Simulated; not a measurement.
# PK, PBE: a self-consistent calculation at fixed positions

Program: an electronic-structure code (development build), plane waves with its own PAW datasets. The system is an isolated atom, molecule or cluster in a periodic box.

## Input

Lengths are in Å, energies in eV and positions fractional. Keys for the starting density, mixing and convergence are left out.

```yaml
crystal:
  lattice:
    - [9.283645, 0.0, 0.0]
    - [0.0, 10.533796, 0.0]
    - [0.0, 0.0, 8.798835]
  atoms:
    - { symbol: P, position: [0.203117, 0.991345, 0.650956] }
    - { symbol: K, position: [0.208707, 0.119441, 0.014092] }
kpoints:
  mp_grid: { grid: [1, 1, 1], shift: [0.0, 0.0, 0.0] }
magnetization:
  spin_polarized: false
scf:
  occupations: { method: fermi_dirac }
  lower_state_search: "off"
hamiltonian:
  pseudopotentials: { kind: paw }
  xc: pbe
basis:
  ecutwfc: 420
```

## Result

- Free energy: -2289.9311 eV per cell, -1144.9656 eV per atom (its zero depends on the PAW datasets)
- Energy extrapolated to zero smearing: -2289.7536 eV per cell
- Valence electrons: 14
- k-points at the start of the run: 1
- Spin: not polarised

Electrons near each atom are the smooth valence density's integral over a sphere (radii in Å: P 1.39, K 1.40). The spheres may overlap, only waves up to 11 Å⁻¹ are summed, and the values aren't ionic charges.

| Atom | Electrons |
|---|---|
| P 1 | 3.88 |
| K 2 | 7.77 |

Long-wave Fourier components of the smooth valence density, as its integral over the cell times exp(-iG·r), in electrons:

| h k l | d, Å | Re | Im |
|---|---|---|---|
| 0 1 0 | 10.534 | 10.9 | -5.16 |
| 1 0 0 | 9.284 | 3.45 | -12.3 |
| 0 0 1 | 8.799 | 4.93 | 3.39 |
| 1 1 0 | 6.965 | -2.03 | -10.8 |
| 1 -1 0 | 6.965 | 7.44 | -8.34 |
| 0 1 1 | 6.753 | 2.37 | -1.99 |
| 0 1 -1 | 6.753 | 3.48 | -8.32 |
| 1 0 1 | 6.386 | 3.93 | -3.87 |
| 1 0 -1 | 6.386 | -1.60 | -5.59 |
| 1 1 1 | 5.461 | -1.58 | -2.81 |
| 1 1 -1 | 5.461 | -6.52 | -5.45 |
| 1 -1 1 | 5.461 | 8.16 | -1.32 |
| 1 -1 -1 | 5.461 | 2.67 | -1.90 |
| 0 2 0 | 5.267 | 4.23 | -6.62 |

This state isn't known to be the ground state.
